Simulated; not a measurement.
# Te10Hf2, a composed functional: a self-consistent calculation at fixed positions

Program: an electronic-structure code (development build), plane waves with its own PAW datasets. The cell is strained, with displaced atoms. It was generated, and needn't be a real material.

## Input

Lengths are in Å, energies in eV and positions fractional. Keys for the starting density, mixing and convergence are left out.

```yaml
crystal:
  lattice:
    - [4.038621, 0.017177, -0.037415]
    - [1.987994, -7.414279, -0.012392]
    - [0.129258, 0.011967, -13.744412]
  atoms:
    - { symbol: Te, position: [0.664174, 0.66486, 0.739439] }
    - { symbol: Te, position: [0.342635, 0.339405, 0.252625] }
    - { symbol: Te, position: [0.236241, 0.58574, 0.560802] }
    - { symbol: Te, position: [0.841454, 0.416319, 0.062986] }
    - { symbol: Te, position: [0.777874, 0.417769, 0.43407] }
    - { symbol: Te, position: [0.220389, 0.563549, 0.94786] }
    - { symbol: Hf, position: [0.358662, 0.33703, 0.75954] }
    - { symbol: Hf, position: [0.719356, 0.601559, 0.252139] }
    - { symbol: Te, position: [0.916502, 0.153684, 0.866774] }
    - { symbol: Te, position: [0.060302, 0.838833, 0.351516] }
    - { symbol: Te, position: [0.060527, 0.861474, 0.140692] }
    - { symbol: Te, position: [0.916111, 0.139184, 0.661651] }
kpoints:
  mp_grid: { grid: [5, 3, 2], shift: [0.0, 0.5, 0.0] }
magnetization:
  spin_polarized: false
scf:
  occupations: { method: cold, width: 0.1679 }
  lower_state_search: "off"
hamiltonian:
  pseudopotentials: { kind: paw }
  xc: { exchange: r2scan, correlation: pbesol }
basis:
  ecutwfc: 500
```

## Result

- Free energy: -101538.2444 eV per cell, -8461.5204 eV per atom (its zero depends on the PAW datasets)
- Energy extrapolated to zero smearing: -101538.2444 eV per cell
- Valence electrons: 212
- k-points at the start of the run: 16
- Spin: not polarised

Electrons near each atom are the smooth valence density's integral over a sphere (radii in Å: Te 1.40, Hf 1.40). The spheres may overlap, only waves up to 11 Å⁻¹ are summed, and the values aren't ionic charges.

| Atom | Electrons |
|---|---|
| Te 1 | 14.06 |
| Te 2 | 14.22 |
| Te 3 | 14.00 |
| Te 4 | 14.14 |
| Te 5 | 14.10 |
| Te 6 | 14.12 |
| Hf 7 | 23.86 |
| Hf 8 | 23.89 |
| Te 9 | 14.17 |
| Te 10 | 14.09 |
| Te 11 | 14.04 |
| Te 12 | 14.18 |

Long-wave Fourier components of the smooth valence density, as its integral over the cell times exp(-iG·r), in electrons:

| h k l | d, Å | Re | Im |
|---|---|---|---|
| 0 0 1 | 13.743 | 3.09 | -1.31 |
| 0 1 0 | 7.423 | -62.8 | -6.90 |
| 0 0 2 | 6.871 | -49.2 | 2.31 |
| 0 1 -1 | 6.535 | -34.6 | -14.4 |
| 0 1 1 | 6.527 | 36.6 | 2.54 |
| 0 1 -2 | 5.046 | -4.54 | 8.58 |
| 0 1 2 | 5.038 | 7.92 | 2.83 |
| 0 0 3 | 4.581 | 5.52 | -2.66 |
| 1 0 0 | 3.905 | 23.4 | 5.65 |
| 0 1 -3 | 3.901 | 14.0 | 11.4 |
| 0 1 3 | 3.896 | -16.5 | -1.30 |
| 1 1 0 | 3.888 | 25.2 | 3.75 |
| 1 0 1 | 3.775 | 22.3 | -13.9 |
| 1 1 1 | 3.759 | -19.8 | 4.58 |

This state isn't known to be the ground state.
